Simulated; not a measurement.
# O4K2Nd2, PBE: a self-consistent calculation at fixed positions

Program: an electronic-structure code (development build), plane waves with its own PAW datasets. The cell is a known structure type with other elements put in, at an estimated volume. It was generated, and needn't be a real material.

## Input

Lengths are in Å, energies in eV and positions fractional. Keys for the starting density, mixing and convergence are left out.

```yaml
crystal:
  lattice:
    - [3.557465, 0.0, 0.0]
    - [-1.778733, 3.08086, 0.0]
    - [0.0, 0.0, 13.292054]
  atoms:
    - { symbol: O, position: [0.3333, 0.6667, 0.43] }
    - { symbol: O, position: [0.6666, 0.3333, 0.93] }
    - { symbol: O, position: [0.3333, 0.6667, 0.07] }
    - { symbol: O, position: [0.6667, 0.3334, 0.57] }
    - { symbol: K, position: [0.6667, 0.3333, 0.25] }
    - { symbol: K, position: [0.3334, 0.6667, 0.75] }
    - { symbol: Nd, position: [0.0, 0.0, 0.5] }
    - { symbol: Nd, position: [0.0, 0.0, 0.0] }
kpoints:
  mp_grid: { grid: [6, 6, 2], shift: [0.0, 0.0, 0.5] }
magnetization:
  spin_polarized: false
scf:
  occupations: { method: fermi_dirac }
  lower_state_search: "off"
hamiltonian:
  pseudopotentials: { kind: paw }
  xc: pbe
basis:
  ecutwfc: 420
```

## Result

- Free energy: -20013.6334 eV per cell, -2501.7042 eV per atom (its zero depends on the PAW datasets)
- Energy extrapolated to zero smearing: -20013.1123 eV per cell
- Valence electrons: 70
- k-points at the start of the run: 36
- Spin: not polarised

Electrons near each atom are the smooth valence density's integral over a sphere (radii in Å: O 0.95, K 1.40, Nd 1.40). The spheres may overlap, only waves up to 11 Å⁻¹ are summed, and the values aren't ionic charges.

| Atom | Electrons |
|---|---|
| O 1 | 5.68 |
| O 2 | 5.68 |
| O 3 | 5.68 |
| O 4 | 5.68 |
| K 5 | 7.85 |
| K 6 | 7.85 |
| Nd 7 | 11.88 |
| Nd 8 | 11.88 |

Long-wave Fourier components of the smooth valence density, as its integral over the cell times exp(-iG·r), in electrons:

| h k l | d, Å | Re | Im |
|---|---|---|---|
| 0 0 2 | 6.646 | 22.8 | 0.00 |
| 0 0 4 | 3.323 | 22.1 | 0.00 |
| 0 1 0 | 3.081 | -0.93 | 0.00 |
| 1 -1 0 | 3.081 | -0.93 | 0.00 |
| 1 0 0 | 3.081 | -0.93 | 0.00 |
| 0 1 1 | 3.001 | -1.95 | 0.00 |
| 0 1 -1 | 3.001 | 1.96 | 0.00 |
| 1 -1 1 | 3.001 | -1.95 | 0.00 |
| 1 -1 -1 | 3.001 | 1.95 | 0.00 |
| 1 0 1 | 3.001 | 1.95 | -0.01 |
| 1 0 -1 | 3.001 | -1.95 | 0.00 |
| 0 1 2 | 2.795 | 11.2 | 0.00 |
| 0 1 -2 | 2.795 | 11.2 | 0.00 |
| 1 -1 2 | 2.795 | 11.2 | 0.00 |

This state isn't known to be the ground state.
